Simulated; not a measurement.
# PtC, revPBE: a self-consistent calculation at fixed positions

Program: an electronic-structure code (development build), plane waves with its own PAW datasets. The cell is a known structure type with other elements put in, then strained and with its atoms displaced. It was generated, and needn't be a real material.

## Input

Lengths are in Å, energies in eV and positions fractional. Keys for the starting density, mixing and convergence are left out.

```yaml
crystal:
  lattice:
    - [3.49745, 0.00046, -0.049568]
    - [0.00046, 3.482393, -0.061754]
    - [-0.049568, -0.061754, 3.476205]
  atoms:
    - { symbol: Pt, position: [0.923275, 0.895815, 0.950672] }
    - { symbol: C, position: [0.462078, 0.591521, 0.520387] }
kpoints:
  mp_grid: { grid: [5, 5, 5], shift: [0.5, 0.0, 0.5] }
magnetization:
  spin_polarized: false
scf:
  occupations: { method: fermi_dirac }
  lower_state_search: "off"
hamiltonian:
  pseudopotentials: { kind: paw }
  xc: revpbe
basis:
  ecutwfc: 420
```

## Result

- Free energy: -12778.4711 eV per cell, -6389.2356 eV per atom (its zero depends on the PAW datasets)
- Energy extrapolated to zero smearing: -12778.4379 eV per cell
- Valence electrons: 22
- k-points at the start of the run: 63
- Spin: not polarised

Electrons near each atom are the smooth valence density's integral over a sphere (radii in Å: Pt 1.40, C 1.06). The spheres may overlap, only waves up to 11 Å⁻¹ are summed, and the values aren't ionic charges.

| Atom | Electrons |
|---|---|
| Pt 1 | 16.45 |
| C 2 | 2.97 |

Long-wave Fourier components of the smooth valence density, as its integral over the cell times exp(-iG·r), in electrons:

| h k l | d, Å | Re | Im |
|---|---|---|---|
| 1 0 0 | 3.496 | 8.40 | 5.10 |
| 0 1 0 | 3.481 | 7.48 | 8.77 |
| 0 0 1 | 3.474 | 9.10 | 4.06 |
| 0 1 -1 | 2.503 | 9.85 | 2.29 |
| 1 0 -1 | 2.500 | 10.3 | 2.08 |
| 1 -1 0 | 2.467 | 9.71 | -0.36 |
| 1 1 0 | 2.466 | 5.12 | 7.49 |
| 1 0 1 | 2.430 | 7.51 | 6.34 |
| 0 1 1 | 2.416 | 5.97 | 6.14 |
| 1 1 -1 | 2.055 | 3.47 | 5.15 |
| 1 -1 1 | 2.016 | 5.64 | 0.25 |
| 1 -1 -1 | 2.007 | 5.10 | -3.78 |
| 1 1 1 | 1.969 | -0.01 | 6.58 |
| 2 0 0 | 1.748 | 3.42 | 4.42 |

This state isn't known to be the ground state.
